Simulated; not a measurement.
# Sm2Se6Yb2C, r2SCAN: a self-consistent calculation at fixed positions

Program: an electronic-structure code (development build), plane waves with its own PAW datasets. The cell is a crystal's, with a point defect. It was generated, and needn't be a real material.

## Input

Lengths are in Å, energies in eV and positions fractional. Keys for the starting density, mixing and convergence are left out.

```yaml
crystal:
  lattice:
    - [4.133273, 0.071677, -0.047686]
    - [1.949156, -6.31886, -0.179943]
    - [0.118196, -0.236065, -10.26046]
  atoms:
    - { symbol: Sm, position: [0.880723, 0.466814, 0.760858] }
    - { symbol: Sm, position: [0.209039, 0.482192, 0.255674] }
    - { symbol: Se, position: [0.340334, 0.257556, 0.937018] }
    - { symbol: Se, position: [0.639765, 0.728823, 0.44486] }
    - { symbol: Se, position: [0.692497, 0.716064, 0.063393] }
    - { symbol: Se, position: [0.35198, 0.305921, 0.561229] }
    - { symbol: Se, position: [0.063022, 0.841623, 0.757775] }
    - { symbol: Se, position: [0.844143, 0.210643, 0.268199] }
    - { symbol: Yb, position: [0.957951, 0.022534, 0.009382] }
    - { symbol: Yb, position: [0.951002, 0.994685, 0.486071] }
    - { symbol: C, position: [0.416548, 0.916236, 0.245943] }
kpoints:
  mp_grid: { grid: [5, 3, 2], shift: [0.5, 0.5, 0.5] }
magnetization:
  spin_polarized: false
scf:
  occupations: { method: fermi_dirac, width: 0.0959 }
  lower_state_search: standard
hamiltonian:
  pseudopotentials: { kind: paw }
  xc: r2scan
basis:
  ecutwfc: 500
```

## Result

- Free energy: -77250.4279 eV per cell, -7022.7662 eV per atom (its zero depends on the PAW datasets)
- Energy extrapolated to zero smearing: -77250.1175 eV per cell
- Valence electrons: 180
- k-points at the start of the run: 15
- Spin: not polarised

Electrons near each atom are the smooth valence density's integral over a sphere (radii in Å: Sm 1.40, Se 1.40, Yb 1.40, C 1.06). The spheres may overlap, only waves up to 11 Å⁻¹ are summed, and the values aren't ionic charges.

| Atom | Electrons |
|---|---|
| Sm 1 | 13.64 |
| Sm 2 | 13.68 |
| Se 3 | 15.28 |
| Se 4 | 15.10 |
| Se 5 | 15.08 |
| Se 6 | 15.08 |
| Se 7 | 15.07 |
| Se 8 | 15.31 |
| Yb 9 | 22.15 |
| Yb 10 | 22.14 |
| C 11 | 3.12 |

Long-wave Fourier components of the smooth valence density, as its integral over the cell times exp(-iG·r), in electrons:

| h k l | d, Å | Re | Im |
|---|---|---|---|
| 0 0 1 | 10.249 | -0.74 | -6.49 |
| 0 1 0 | 6.346 | 20.2 | -6.39 |
| 0 1 1 | 5.516 | 0.19 | -4.35 |
| 0 1 -1 | 5.283 | 4.61 | -1.05 |
| 0 0 2 | 5.125 | 25.3 | 7.22 |
| 0 1 2 | 4.084 | 42.9 | 5.79 |
| 1 0 0 | 3.971 | 36.1 | 12.3 |
| 0 1 -2 | 3.896 | 35.3 | -1.53 |
| 1 1 0 | 3.886 | 10.6 | 12.1 |
| 1 0 1 | 3.713 | 17.5 | 8.09 |
| 1 0 -1 | 3.692 | -8.49 | -8.26 |
| 1 1 1 | 3.680 | -12.1 | -9.11 |
| 1 1 -1 | 3.589 | 2.29 | -0.26 |
| 0 0 3 | 3.416 | -0.54 | -4.97 |

This state isn't known to be the ground state.
